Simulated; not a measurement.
# CuI, PBE: a self-consistent calculation at fixed positions

Program: an electronic-structure code (development build), plane waves with its own PAW datasets. The cell is a known structure type with other elements put in, at an estimated volume. It was generated, and needn't be a real material.

## Input

Lengths are in Å, energies in eV and positions fractional. Keys for the starting density, mixing and convergence are left out.

```yaml
crystal:
  lattice:
    - [3.847731, 0.0, 0.0]
    - [0.0, 3.847731, 0.0]
    - [0.0, 0.0, 3.847731]
  atoms:
    - { symbol: Cu, position: [0.0, 0.0, 0.0] }
    - { symbol: I, position: [0.5, 0.5, 0.5] }
kpoints:
  mp_grid: { grid: [5, 5, 5], shift: [0.0, 0.0, 0.0] }
magnetization:
  spin_polarized: false
scf:
  occupations: { method: fermi_dirac }
  lower_state_search: "off"
hamiltonian:
  pseudopotentials: { kind: paw }
  xc: pbe
basis:
  ecutwfc: 420
```

## Result

- Free energy: -14136.8214 eV per cell, -7068.4107 eV per atom (its zero depends on the PAW datasets)
- Energy extrapolated to zero smearing: -14136.8125 eV per cell
- Valence electrons: 36
- k-points at the start of the run: 10
- Spin: not polarised

Electrons near each atom are the smooth valence density's integral over a sphere (radii in Å: Cu 1.40, I 1.40). The spheres may overlap, only waves up to 11 Å⁻¹ are summed, and the values aren't ionic charges.

| Atom | Electrons |
|---|---|
| Cu 1 | 17.89 |
| I 2 | 14.94 |

Long-wave Fourier components of the smooth valence density, as its integral over the cell times exp(-iG·r), in electrons:

| h k l | d, Å | Re | Im |
|---|---|---|---|
| 0 0 1 | 3.848 | 3.78 | 0.00 |
| 0 1 0 | 3.848 | 3.78 | 0.00 |
| 1 0 0 | 3.848 | 3.78 | 0.00 |
| 0 1 1 | 2.721 | 23.1 | 0.00 |
| 0 1 -1 | 2.721 | 23.1 | 0.00 |
| 1 0 1 | 2.721 | 23.1 | 0.00 |
| 1 0 -1 | 2.721 | 23.1 | 0.00 |
| 1 1 0 | 2.721 | 23.1 | 0.00 |
| 1 -1 0 | 2.721 | 23.1 | 0.00 |
| 1 1 1 | 2.221 | 5.03 | 0.00 |
| 1 1 -1 | 2.221 | 5.03 | 0.00 |
| 1 -1 1 | 2.221 | 5.03 | 0.00 |
| 1 -1 -1 | 2.221 | 5.03 | 0.00 |
| 0 0 2 | 1.924 | 17.3 | 0.00 |

This state isn't known to be the ground state.
